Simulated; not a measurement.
# AgO2Fe, r2SCAN: a self-consistent calculation at fixed positions

Program: an electronic-structure code (development build), plane waves with its own PAW datasets. The cell is strained, with displaced atoms. It was generated, and needn't be a real material.

## Input

Lengths are in Å, energies in eV and positions fractional. Keys for the starting density, mixing and convergence are left out.

```yaml
crystal:
  lattice:
    - [3.07545, -0.069173, -0.00177]
    - [-1.59763, 2.732223, -0.034004]
    - [-1.561302, 0.851652, 6.202132]
  atoms:
    - { symbol: Ag, position: [0.030258, 0.010375, 0.011016] }
    - { symbol: O, position: [0.149531, 0.865983, 0.330246] }
    - { symbol: O, position: [0.904016, 0.102813, 0.681169] }
    - { symbol: Fe, position: [0.417332, 0.460558, 0.494695] }
kpoints:
  mp_grid: { grid: [7, 7, 3], shift: [0.0, 0.5, 0.0] }
magnetization:
  spin_polarized: false
scf:
  occupations: { method: fermi_dirac, width: 0.0357 }
  lower_state_search: "off"
hamiltonian:
  pseudopotentials: { kind: paw }
  xc: r2scan
basis:
  ecutwfc: 500
```

## Result

- Free energy: -13223.8982 eV per cell, -3305.9746 eV per atom (its zero depends on the PAW datasets)
- Energy extrapolated to zero smearing: -13223.8827 eV per cell
- Valence electrons: 47
- k-points at the start of the run: 74
- Spin: not polarised

Electrons near each atom are the smooth valence density's integral over a sphere (radii in Å: Ag 1.40, O 0.95, Fe 1.40). The spheres may overlap, only waves up to 11 Å⁻¹ are summed, and the values aren't ionic charges.

| Atom | Electrons |
|---|---|
| Ag 1 | 18.20 |
| O 2 | 5.68 |
| O 3 | 5.62 |
| Fe 4 | 15.89 |

Long-wave Fourier components of the smooth valence density, as the integral over the cell of the density times exp(-iG·r), in electrons:

| h k l | d, Å | Re | Im |
|---|---|---|---|
| 0 0 1 | 6.211 | -2.57 | -1.46 |
| 0 0 2 | 3.106 | 18.9 | -0.65 |
| 1 -1 -1 | 2.690 | 8.15 | -4.80 |
| 0 1 0 | 2.677 | 7.20 | -2.76 |
| 1 -1 0 | 2.621 | 21.7 | 1.27 |
| 1 0 0 | 2.589 | 7.63 | -8.24 |
| 0 1 1 | 2.571 | 23.0 | 1.50 |
| 1 0 -1 | 2.531 | 22.2 | 3.14 |
| 0 1 -1 | 2.360 | 13.0 | 1.22 |
| 1 -1 -2 | 2.339 | 13.6 | 3.32 |
| 1 0 1 | 2.269 | 11.0 | 3.80 |
| 1 -1 1 | 2.211 | -5.31 | -2.76 |
| 1 0 -2 | 2.158 | -5.32 | -3.79 |
| 0 1 2 | 2.157 | -5.91 | -4.84 |

This state isn't known to be the ground state. Spin polarisation was switched off, and a magnetic state may lie much lower.
